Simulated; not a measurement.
# SnI4, LDA: a self-consistent calculation at fixed positions

Program: an electronic-structure code (development build), plane waves with its own PAW datasets. The cell is a slab in vacuum. It was generated, and needn't be a real material.

## Input

Lengths are in Å, energies in eV and positions fractional. Keys for the starting density, mixing and convergence are left out.

```yaml
crystal:
  lattice:
    - [6.146862, 0.0, 0.0]
    - [-0.028906, 8.786294, 0.0]
    - [0.0, 0.0, 15.589364]
  atoms:
    - { symbol: Sn, position: [0.998502, 0.874372, 0.071843] }
    - { symbol: I, position: [0.313979, 0.919159, 0.205557] }
    - { symbol: I, position: [0.213974, 0.407663, 0.20089] }
    - { symbol: I, position: [0.782983, 0.085505, 0.068008] }
    - { symbol: I, position: [0.737772, 0.669615, 0.05825] }
kpoints:
  mp_grid: { grid: [3, 2, 1], shift: [0.5, 0.0, 0.0] }
magnetization:
  spin_polarized: false
scf:
  occupations: { method: cold, width: 0.0433 }
  lower_state_search: "off"
hamiltonian:
  pseudopotentials: { kind: paw }
  xc: lda
basis:
  ecutwfc: 420
```

## Result

- Free energy: -35299.4551 eV per cell, -7059.8910 eV per atom (its zero depends on the PAW datasets)
- Energy extrapolated to zero smearing: -35299.4548 eV per cell
- Valence electrons: 82
- k-points at the start of the run: 4
- Spin: not polarised

Electrons near each atom are the smooth valence density's integral over a sphere (radii in Å: Sn 1.40, I 1.40). The spheres may overlap, only waves up to 11 Å⁻¹ are summed, and the values aren't ionic charges.

| Atom | Electrons |
|---|---|
| Sn 1 | 12.63 |
| I 2 | 15.00 |
| I 3 | 14.97 |
| I 4 | 15.29 |
| I 5 | 15.17 |

Long-wave Fourier components of the smooth valence density, as its integral over the cell times exp(-iG·r), in electrons:

| h k l | d, Å | Re | Im |
|---|---|---|---|
| 0 0 1 | 15.589 | 52.4 | -50.7 |
| 0 1 0 | 8.786 | 15.3 | 13.7 |
| 0 0 2 | 7.795 | 3.48 | -49.2 |
| 0 1 1 | 7.654 | 17.3 | 5.73 |
| 0 1 -1 | 7.654 | 8.29 | 20.0 |
| 1 0 0 | 6.147 | 11.3 | 1.08 |
| 0 1 2 | 5.831 | 15.8 | -0.59 |
| 0 1 -2 | 5.831 | -1.16 | 21.1 |
| 1 0 1 | 5.718 | -3.78 | 14.8 |
| 1 0 -1 | 5.718 | 26.8 | 22.0 |
| 0 0 3 | 5.197 | -8.93 | -19.0 |
| 1 -1 0 | 5.044 | 9.89 | 4.22 |
| 1 1 0 | 5.029 | -3.16 | 6.34 |
| 1 0 2 | 4.827 | 14.5 | 31.4 |

This state isn't known to be the ground state.
